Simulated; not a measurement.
# Ge2Co2Dy, r2SCAN: a self-consistent calculation at fixed positions

Program: an electronic-structure code (development build), plane waves with its own PAW datasets. The cell is a known structure type with other elements put in, at an estimated volume. It was generated, and needn't be a real material.

## Input

Lengths are in Å, energies in eV and positions fractional. Keys for the starting density, mixing and convergence are left out.

```yaml
crystal:
  lattice:
    - [0.0, 4.029739, 0.0]
    - [4.029739, 0.0, 0.0]
    - [2.01487, 2.01487, -4.991102]
  atoms:
    - { symbol: Ge, position: [0.38, 0.38, 0.24] }
    - { symbol: Ge, position: [0.62, 0.62, 0.76] }
    - { symbol: Co, position: [0.75, 0.25, 0.5] }
    - { symbol: Co, position: [0.25, 0.75, 0.5] }
    - { symbol: Dy, position: [0.0, 0.0, 0.0] }
kpoints:
  mp_grid: { grid: [5, 5, 4], shift: [0.5, 0.5, 0.0] }
magnetization:
  spin_polarized: false
scf:
  occupations: { method: fermi_dirac }
  lower_state_search: standard
hamiltonian:
  pseudopotentials: { kind: paw }
  xc: r2scan
basis:
  ecutwfc: 500
```

## Result

- Free energy: -29484.7067 eV per cell, -5896.9413 eV per atom (its zero depends on the PAW datasets)
- Energy extrapolated to zero smearing: -29484.5369 eV per cell
- Valence electrons: 82
- k-points at the start of the run: 51 (the crystal's symmetry wasn't imposed)
- Spin: not polarised

Electrons near each atom are the smooth valence density's integral over a sphere (radii in Å: Ge 1.40, Co 1.39, Dy 1.40). The spheres may overlap, only waves up to 11 Å⁻¹ are summed, and the values aren't ionic charges.

| Atom | Electrons |
|---|---|
| Ge 1 | 13.36 |
| Ge 2 | 13.36 |
| Co 3 | 16.75 |
| Co 4 | 16.75 |
| Dy 5 | 17.82 |

Long-wave Fourier components of the smooth valence density, as its integral over the cell times exp(-iG·r), in electrons:

| h k l | d, Å | Re | Im |
|---|---|---|---|
| 0 0 1 | 4.991 | -12.4 | 0.00 |
| 0 1 1 | 3.737 | -1.33 | 0.00 |
| 1 0 1 | 3.737 | -1.34 | 0.00 |
| 0 1 0 | 3.737 | -1.33 | 0.00 |
| 1 0 0 | 3.737 | -1.34 | 0.00 |
| 1 -1 0 | 2.849 | 6.32 | 0.00 |
| 1 1 1 | 2.849 | 6.32 | 0.00 |
| 0 1 2 | 2.566 | 22.4 | 0.00 |
| 1 0 2 | 2.566 | 22.4 | 0.00 |
| 0 1 -1 | 2.566 | 22.4 | 0.00 |
| 1 0 -1 | 2.566 | 22.4 | 0.00 |
| 0 0 2 | 2.496 | 16.2 | 0.00 |
| 1 1 2 | 2.475 | 34.4 | 0.00 |
| 1 -1 1 | 2.475 | 34.4 | 0.00 |

This state isn't known to be the ground state.
